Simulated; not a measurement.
# Li5GeO5Zn, a composed functional: a self-consistent calculation at fixed positions

Program: an electronic-structure code (development build), plane waves with its own PAW datasets. The cell is a crystal's, with a point defect. It was generated, and needn't be a real material.

## Input

Lengths are in Å, energies in eV and positions fractional. Keys for the starting density, mixing and convergence are left out.

```yaml
crystal:
  lattice:
    - [2.544903, 4.335178, -0.011018]
    - [2.690403, -4.419629, 0.082768]
    - [1.730567, 0.021692, -4.727238]
  atoms:
    - { symbol: Li, position: [0.663617, 0.317056, 0.001369] }
    - { symbol: Li, position: [0.342582, 0.672078, 0.003736] }
    - { symbol: Li, position: [0.822017, 0.185426, 0.504356] }
    - { symbol: Li, position: [0.183017, 0.820007, 0.499409] }
    - { symbol: Ge, position: [0.61771, 0.908942, 0.237947] }
    - { symbol: O, position: [0.076493, 0.379938, 0.763908] }
    - { symbol: O, position: [0.381649, 0.089944, 0.752778] }
    - { symbol: O, position: [0.930008, 0.614832, 0.241672] }
    - { symbol: O, position: [0.778443, 0.773589, 0.77891] }
    - { symbol: O, position: [0.22262, 0.228411, 0.228444] }
    - { symbol: Li, position: [0.514647, 0.517493, 0.488887] }
    - { symbol: Zn, position: [0.001619, 0.001438, 0.003752] }
kpoints:
  mp_grid: { grid: [4, 4, 4], shift: [0.5, 0.5, 0.5] }
magnetization:
  spin_polarized: false
scf:
  occupations: { method: fermi_dirac }
  lower_state_search: "off"
hamiltonian:
  pseudopotentials: { kind: paw }
  xc: { exchange: slater, correlation: lda }
basis:
  ecutwfc: 420
```

## Result

- Free energy: -11241.8014 eV per cell, -936.8168 eV per atom (its zero depends on the PAW datasets)
- Energy extrapolated to zero smearing: -11241.7047 eV per cell
- Valence electrons: 71
- k-points at the start of the run: 32
- Spin: not polarised

Electrons near each atom are the smooth valence density's integral over a sphere (radii in Å: Li 1.40, Ge 1.40, O 0.95, Zn 1.40). The spheres may overlap, only waves up to 11 Å⁻¹ are summed, and the values aren't ionic charges.

| Atom | Electrons |
|---|---|
| Li 1 | 3.56 |
| Li 2 | 3.69 |
| Li 3 | 3.53 |
| Li 4 | 3.55 |
| Ge 5 | 13.48 |
| O 6 | 5.52 |
| O 7 | 5.56 |
| O 8 | 5.54 |
| O 9 | 5.53 |
| O 10 | 5.54 |
| Li 11 | 3.69 |
| Zn 12 | 13.34 |

Long-wave Fourier components of the smooth valence density, as its integral over the cell times exp(-iG·r), in electrons:

| h k l | d, Å | Re | Im |
|---|---|---|---|
| 0 0 1 | 4.750 | 11.2 | -6.60 |
| 1 -1 0 | 4.375 | 9.16 | 6.16 |
| 0 1 0 | 4.372 | 15.1 | 3.21 |
| 1 0 0 | 4.232 | 6.08 | 3.92 |
| 0 1 1 | 3.796 | 13.8 | -4.43 |
| 1 0 1 | 3.755 | 12.7 | 4.48 |
| 1 -1 1 | 3.252 | 14.0 | 2.17 |
| 1 -1 -1 | 3.185 | 2.45 | -0.28 |
| 0 1 -1 | 2.841 | 2.27 | 4.26 |
| 1 0 -1 | 2.780 | 1.98 | -3.07 |
| 1 1 1 | 2.566 | 5.32 | 5.08 |
| 1 -2 0 | 2.554 | 7.92 | 4.27 |
| 2 -1 0 | 2.471 | 2.39 | -4.25 |
| 1 1 0 | 2.469 | -10.9 | 0.33 |

This state isn't known to be the ground state.
